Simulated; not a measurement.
# SrTe4Ag2Cs2, HSE06: a self-consistent calculation at fixed positions

Program: an electronic-structure code (development build), plane waves with its own PAW datasets. The cell is a known structure type with other elements put in, then strained and with its atoms displaced. It was generated, and needn't be a real material.

## Input

Lengths are in Å, energies in eV and positions fractional. Keys for the starting density, mixing and convergence are left out.

```yaml
crystal:
  lattice:
    - [6.81906, -0.210332, -0.153971]
    - [3.654572, -8.134177, -0.010268]
    - [0.154207, 0.057354, -6.787609]
  atoms:
    - { symbol: Sr, position: [0.952982, 0.983273, 0.037281] }
    - { symbol: Te, position: [0.157821, 0.175161, 0.263438] }
    - { symbol: Te, position: [0.853909, 0.727776, 0.234698] }
    - { symbol: Te, position: [0.387742, 0.729238, 0.757785] }
    - { symbol: Te, position: [0.62365, 0.221252, 0.778941] }
    - { symbol: Ag, position: [0.008445, 0.984485, 0.531253] }
    - { symbol: Ag, position: [0.441567, 0.024227, 0.00647] }
    - { symbol: Cs, position: [0.588328, 0.469713, 0.296218] }
    - { symbol: Cs, position: [0.995395, 0.525552, 0.741273] }
kpoints:
  mp_grid: { grid: [2, 1, 2], shift: [0, 0, 0] }
magnetization:
  spin_polarized: false
scf:
  occupations: { method: fermi_dirac, width: 0.0337 }
hamiltonian:
  pseudopotentials: { kind: paw }
  xc: hse06
basis:
  ecutwfc: 420
```

## Result

The hybrid ran on the mesh above. Its free energy and density were then corrected to a 3×3×3 mesh, by adding the change that a PBE run showed between the two meshes.

- Free energy: -58027.9334 eV per cell, -6447.5482 eV per atom (its zero depends on the PAW datasets)
- Valence electrons: 130
- k-points at the start of the run: 4
- Spin: not polarised

Electrons near each atom are the smooth valence density's integral over a sphere (radii in Å: Sr 1.40, Te 1.40, Ag 1.40, Cs 1.40). The spheres may overlap, only waves up to 11 Å⁻¹ are summed, and the values aren't ionic charges.

| Atom | Electrons |
|---|---|
| Sr 1 | 8.12 |
| Te 2 | 14.19 |
| Te 3 | 14.10 |
| Te 4 | 14.02 |
| Te 5 | 14.11 |
| Ag 6 | 17.89 |
| Ag 7 | 18.06 |
| Cs 8 | 6.70 |
| Cs 9 | 6.69 |

Long-wave Fourier components of the smooth valence density, as its integral over the cell times exp(-iG·r), in electrons:

| h k l | d, Å | Re | Im |
|---|---|---|---|
| 0 1 0 | 8.017 | 34.6 | 1.34 |
| 0 0 1 | 6.782 | 9.30 | 0.92 |
| 1 1 0 | 6.408 | 6.39 | -4.37 |
| 1 0 0 | 6.128 | 5.17 | -0.87 |
| 0 1 -1 | 5.226 | 10.1 | 0.43 |
| 0 1 1 | 5.130 | 7.62 | -5.38 |
| 1 1 1 | 4.743 | -33.8 | 27.6 |
| 1 0 1 | 4.661 | -22.8 | -21.6 |
| 1 1 -1 | 4.576 | -15.8 | -23.4 |
| 1 0 -1 | 4.441 | -26.2 | 19.9 |
| 1 2 0 | 4.335 | 6.88 | -1.87 |
| 1 -1 0 | 4.082 | 10.7 | -16.8 |
| 0 2 0 | 4.008 | 3.32 | -19.8 |
| 1 2 1 | 3.676 | -31.9 | 39.5 |

This state isn't known to be the ground state.
